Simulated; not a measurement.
# AgS, r2SCAN: a self-consistent calculation at fixed positions

Program: an electronic-structure code (development build), plane waves with its own PAW datasets. The cell is a known structure type with other elements put in, then strained and with its atoms displaced. It was generated, and needn't be a real material.

## Input

Lengths are in Å, energies in eV and positions fractional. Keys for the starting density, mixing and convergence are left out.

```yaml
crystal:
  lattice:
    - [-0.016866, 2.719948, 2.700855]
    - [2.70052, -0.005391, 2.689379]
    - [2.711492, 2.719445, -0.016363]
  atoms:
    - { symbol: Ag, position: [0.977925, 0.088482, 0.933276] }
    - { symbol: S, position: [0.30101, 0.188654, 0.234776] }
kpoints:
  mp_grid: { grid: [6, 6, 6], shift: [0.0, 0.5, 0.0] }
magnetization:
  spin_polarized: false
scf:
  occupations: { method: fermi_dirac }
  lower_state_search: "off"
hamiltonian:
  pseudopotentials: { kind: paw }
  xc: r2scan
basis:
  ecutwfc: 500
```

## Result

- Free energy: -8508.9717 eV per cell, -4254.4859 eV per atom (its zero depends on the PAW datasets)
- Energy extrapolated to zero smearing: -8508.9481 eV per cell
- Valence electrons: 25
- k-points at the start of the run: 108
- Spin: not polarised

Electrons near each atom are the smooth valence density's integral over a sphere (radii in Å: Ag 1.40, S 1.32). The spheres may overlap, only waves up to 11 Å⁻¹ are summed, and the values aren't ionic charges.

| Atom | Electrons |
|---|---|
| Ag 1 | 18.46 |
| S 2 | 5.65 |

Long-wave Fourier components of the smooth valence density, as its integral over the cell times exp(-iG·r), in electrons:

| h k l | d, Å | Re | Im |
|---|---|---|---|
| 1 0 0 | 3.144 | 12.0 | -0.87 |
| 0 0 1 | 3.143 | 12.1 | 2.48 |
| 0 1 0 | 3.126 | 12.0 | -9.40 |
| 1 1 1 | 3.118 | 12.5 | 2.78 |
| 1 0 1 | 2.722 | 7.79 | 6.68 |
| 0 1 1 | 2.714 | 9.64 | -2.59 |
| 1 1 0 | 2.703 | 8.50 | -4.84 |
| 1 0 -1 | 1.925 | 8.22 | -2.46 |
| 1 -1 0 | 1.924 | 6.55 | 4.66 |
| 1 1 2 | 1.920 | 7.83 | 3.40 |
| 0 1 -1 | 1.920 | 5.02 | -6.35 |
| 2 1 1 | 1.917 | 8.43 | 1.01 |
| 1 2 1 | 1.906 | 7.14 | -3.79 |
| 1 -1 -1 | 1.642 | 5.96 | 1.77 |

This state isn't known to be the ground state.
